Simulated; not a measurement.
# BiRbF6, a composed functional: a self-consistent calculation at fixed positions

Program: an electronic-structure code (development build), plane waves with its own PAW datasets. The cell matches entry 1527498 of the Crystallography Open Database, at 1.044 times its volume per atom.

## Input

Lengths are in Å, energies in eV and positions fractional. Keys for the starting density, mixing and convergence are left out.

```yaml
crystal:
  lattice:
    - [3.911562, 2.258338, 2.667561]
    - [-3.911562, 2.258338, 2.667561]
    - [0.0, -4.516687, 2.667561]
  atoms:
    - { symbol: Bi, position: [0.0, 0.0, 0.0] }
    - { symbol: Rb, position: [0.5, 0.5, 0.5] }
    - { symbol: F, position: [0.716, 0.789, 0.103] }
    - { symbol: F, position: [0.103, 0.716, 0.789] }
    - { symbol: F, position: [0.789, 0.103, 0.716] }
    - { symbol: F, position: [0.284, 0.211, 0.897] }
    - { symbol: F, position: [0.897, 0.284, 0.211] }
    - { symbol: F, position: [0.211, 0.897, 0.284] }
kpoints:
  mp_grid: { grid: [4, 4, 4], shift: [0.5, 0.5, 0.5] }
magnetization:
  spin_polarized: false
scf:
  occupations: { method: cold, width: 0.0185 }
  lower_state_search: "off"
hamiltonian:
  pseudopotentials: { kind: paw }
  xc: { exchange: pbe, correlation: lyp }
basis:
  ecutwfc: 420
```

## Result

- Free energy: -20503.6516 eV per cell, -2562.9564 eV per atom (its zero depends on the PAW datasets)
- Energy extrapolated to zero smearing: -20503.6516 eV per cell
- Valence electrons: 66
- k-points at the start of the run: 12
- Spin: not polarised

Electrons near each atom are the smooth valence density's integral over a sphere (radii in Å: Bi 1.40, Rb 1.40, F 0.96). The spheres may overlap, only waves up to 11 Å⁻¹ are summed, and the values aren't ionic charges.

| Atom | Electrons |
|---|---|
| Bi 1 | 13.95 |
| Rb 2 | 7.42 |
| F 3 | 6.74 |
| F 4 | 6.74 |
| F 5 | 6.74 |
| F 6 | 6.74 |
| F 7 | 6.74 |
| F 8 | 6.74 |

Long-wave Fourier components of the smooth valence density, as its integral over the cell times exp(-iG·r), in electrons:

| h k l | d, Å | Re | Im |
|---|---|---|---|
| 0 0 1 | 5.171 | 15.5 | 0.00 |
| 0 1 0 | 5.171 | 15.5 | 0.00 |
| 1 0 0 | 5.171 | 15.5 | 0.00 |
| 0 1 -1 | 3.912 | 11.9 | 0.00 |
| 1 0 -1 | 3.912 | 11.9 | 0.00 |
| 1 -1 0 | 3.912 | 11.9 | 0.00 |
| 0 1 1 | 3.445 | 15.9 | 0.00 |
| 1 0 1 | 3.445 | 15.9 | 0.00 |
| 1 1 0 | 3.445 | 15.9 | 0.00 |
| 1 1 -1 | 3.119 | 10.5 | 0.00 |
| 1 -1 1 | 3.119 | 10.5 | 0.00 |
| 1 -1 -1 | 3.119 | 10.5 | 0.00 |
| 1 1 1 | 2.668 | -20.5 | 0.00 |
| 0 0 2 | 2.585 | -5.24 | 0.00 |

This state isn't known to be the ground state.
